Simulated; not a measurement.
# Ba2Cl2BO8, r2SCAN: a self-consistent calculation at fixed positions

Program: an electronic-structure code (development build), plane waves with its own PAW datasets. The cell is a crystal's, with a point defect. It was generated, and needn't be a real material.

## Input

Lengths are in Å, energies in eV and positions fractional. Keys for the starting density, mixing and convergence are left out.

```yaml
crystal:
  lattice:
    - [5.135602, 0.044172, -0.001562]
    - [0.079008, 8.976774, -0.12853]
    - [-0.001414, -0.065069, 4.569088]
  atoms:
    - { symbol: Ba, position: [0.004912, 0.690219, 0.966962] }
    - { symbol: Ba, position: [0.476383, 0.30509, 0.474996] }
    - { symbol: Cl, position: [0.517812, 0.515028, 0.96035] }
    - { symbol: Cl, position: [0.972507, 0.471094, 0.501125] }
    - { symbol: B, position: [0.479099, 0.866749, 0.359603] }
    - { symbol: O, position: [0.492308, 0.85705, 0.066571] }
    - { symbol: O, position: [0.982247, 0.149683, 0.61566] }
    - { symbol: O, position: [0.283779, 0.802876, 0.468905] }
    - { symbol: O, position: [0.190113, 0.194048, 0.955409] }
    - { symbol: O, position: [0.72148, 0.802957, 0.445755] }
    - { symbol: O, position: [0.805149, 0.200675, 0.979381] }
    - { symbol: O, position: [0.512904, 0.00707, 0.531564] }
    - { symbol: O, position: [0.010866, 0.994689, 0.9308] }
kpoints:
  mp_grid: { grid: [4, 2, 4], shift: [0.0, 0.5, 0.5] }
magnetization:
  spin_polarized: false
scf:
  occupations: { method: fermi_dirac }
  lower_state_search: "off"
hamiltonian:
  pseudopotentials: { kind: paw }
  xc: r2scan
basis:
  ecutwfc: 500
```

## Result

- Free energy: -18785.2849 eV per cell, -1445.0219 eV per atom (its zero depends on the PAW datasets)
- Energy extrapolated to zero smearing: -18784.9503 eV per cell
- Valence electrons: 85
- k-points at the start of the run: 16
- Spin: not polarised

Electrons near each atom are the smooth valence density's integral over a sphere (radii in Å: Ba 1.40, Cl 1.28, B 1.15, O 0.95). The spheres may overlap, only waves up to 11 Å⁻¹ are summed, and the values aren't ionic charges.

| Atom | Electrons |
|---|---|
| Ba 1 | 7.36 |
| Ba 2 | 7.37 |
| Cl 3 | 6.30 |
| Cl 4 | 6.29 |
| B 5 | 6.60 |
| O 6 | 5.65 |
| O 7 | 5.17 |
| O 8 | 5.77 |
| O 9 | 5.22 |
| O 10 | 5.57 |
| O 11 | 5.20 |
| O 12 | 5.49 |
| O 13 | 5.14 |

Long-wave Fourier components of the smooth valence density, as its integral over the cell times exp(-iG·r), in electrons:

| h k l | d, Å | Re | Im |
|---|---|---|---|
| 0 1 0 | 8.973 | 9.04 | 1.29 |
| 1 0 0 | 5.135 | -0.67 | 0.62 |
| 0 0 1 | 4.568 | -1.03 | 4.00 |
| 1 1 0 | 4.491 | -0.74 | -6.33 |
| 0 2 0 | 4.487 | -7.64 | 2.91 |
| 1 -1 0 | 4.424 | -1.75 | 4.04 |
| 0 1 -1 | 4.118 | -8.39 | -2.45 |
| 0 1 1 | 4.024 | 7.17 | -0.07 |
| 1 0 -1 | 3.413 | 6.34 | -9.05 |
| 1 0 1 | 3.413 | 7.50 | 8.07 |
| 1 2 0 | 3.408 | -0.65 | -14.5 |
| 1 -2 0 | 3.350 | -2.37 | 17.2 |
| 0 2 -1 | 3.247 | -9.14 | -14.7 |
| 1 1 -1 | 3.226 | 10.7 | -7.41 |

This state isn't known to be the ground state.
